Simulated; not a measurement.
# Pr4Ge6Li4, PBE: a self-consistent calculation at fixed positions

Program: an electronic-structure code (development build), plane waves with its own PAW datasets. The cell is disordered. It was generated, and needn't be a real material.

## Input

Lengths are in Å, energies in eV and positions fractional. Keys for the starting density, mixing and convergence are left out.

```yaml
crystal:
  lattice:
    - [7.718738, -0.804632, -0.043091]
    - [-0.053865, 6.359275, -0.945729]
    - [0.470558, 0.258438, 6.391667]
  atoms:
    - { symbol: Pr, position: [0.594881, 0.285183, 0.856914] }
    - { symbol: Pr, position: [0.093818, 0.404074, 0.088622] }
    - { symbol: Pr, position: [0.705494, 0.238196, 0.343082] }
    - { symbol: Pr, position: [0.776168, 0.736945, 0.14954] }
    - { symbol: Ge, position: [0.952874, 0.352671, 0.668619] }
    - { symbol: Ge, position: [0.20363, 0.115894, 0.728071] }
    - { symbol: Ge, position: [0.445305, 0.505113, 0.244325] }
    - { symbol: Ge, position: [0.237284, 0.396838, 0.502688] }
    - { symbol: Ge, position: [0.899769, 0.038352, 0.849905] }
    - { symbol: Ge, position: [0.402884, 0.655399, 0.924424] }
    - { symbol: Li, position: [0.030884, 0.039827, 0.402261] }
    - { symbol: Li, position: [0.345857, 0.015831, 0.262519] }
    - { symbol: Li, position: [0.015647, 0.733868, 0.628331] }
    - { symbol: Li, position: [0.436674, 0.881139, 0.638988] }
kpoints:
  mp_grid: { grid: [3, 3, 3], shift: [0.0, 0.5, 0.0] }
magnetization:
  spin_polarized: false
scf:
  occupations: { method: fermi_dirac }
  lower_state_search: "off"
hamiltonian:
  pseudopotentials: { kind: paw }
  xc: pbe
basis:
  ecutwfc: 420
```

## Result

- Free energy: -54324.9931 eV per cell, -3880.3567 eV per atom (its zero depends on the PAW datasets)
- Energy extrapolated to zero smearing: -54324.1310 eV per cell
- Valence electrons: 148
- k-points at the start of the run: 14
- Spin: not polarised

Electrons near each atom are the smooth valence density's integral over a sphere (radii in Å: Pr 1.40, Ge 1.40, Li 1.40). The spheres may overlap, only waves up to 11 Å⁻¹ are summed, and the values aren't ionic charges.

| Atom | Electrons |
|---|---|
| Pr 1 | 10.54 |
| Pr 2 | 10.55 |
| Pr 3 | 10.55 |
| Pr 4 | 10.49 |
| Ge 5 | 13.26 |
| Ge 6 | 13.16 |
| Ge 7 | 13.23 |
| Ge 8 | 13.17 |
| Ge 9 | 13.14 |
| Ge 10 | 12.97 |
| Li 11 | 2.98 |
| Li 12 | 2.54 |
| Li 13 | 2.78 |
| Li 14 | 2.74 |

Long-wave Fourier components of the smooth valence density, as its integral over the cell times exp(-iG·r), in electrons:

| h k l | d, Å | Re | Im |
|---|---|---|---|
| 1 0 0 | 7.703 | 4.95 | -8.11 |
| 0 0 1 | 6.369 | 8.75 | 12.5 |
| 0 1 0 | 6.358 | -20.1 | -31.1 |
| 1 -1 0 | 5.175 | 17.4 | 29.1 |
| 1 0 1 | 5.039 | 0.07 | 29.4 |
| 1 0 -1 | 4.787 | -16.9 | -8.73 |
| 0 1 -1 | 4.746 | -13.8 | -2.26 |
| 1 1 0 | 4.670 | 13.2 | -2.07 |
| 0 1 1 | 4.288 | 15.2 | 37.3 |
| 1 -1 1 | 4.269 | 4.23 | 0.27 |
| 2 0 0 | 3.852 | 1.57 | 12.8 |
| 1 1 -1 | 3.845 | -3.74 | -2.37 |
| 1 -1 -1 | 3.804 | 7.96 | 11.0 |
| 1 1 1 | 3.692 | 29.7 | 2.04 |

This state isn't known to be the ground state.
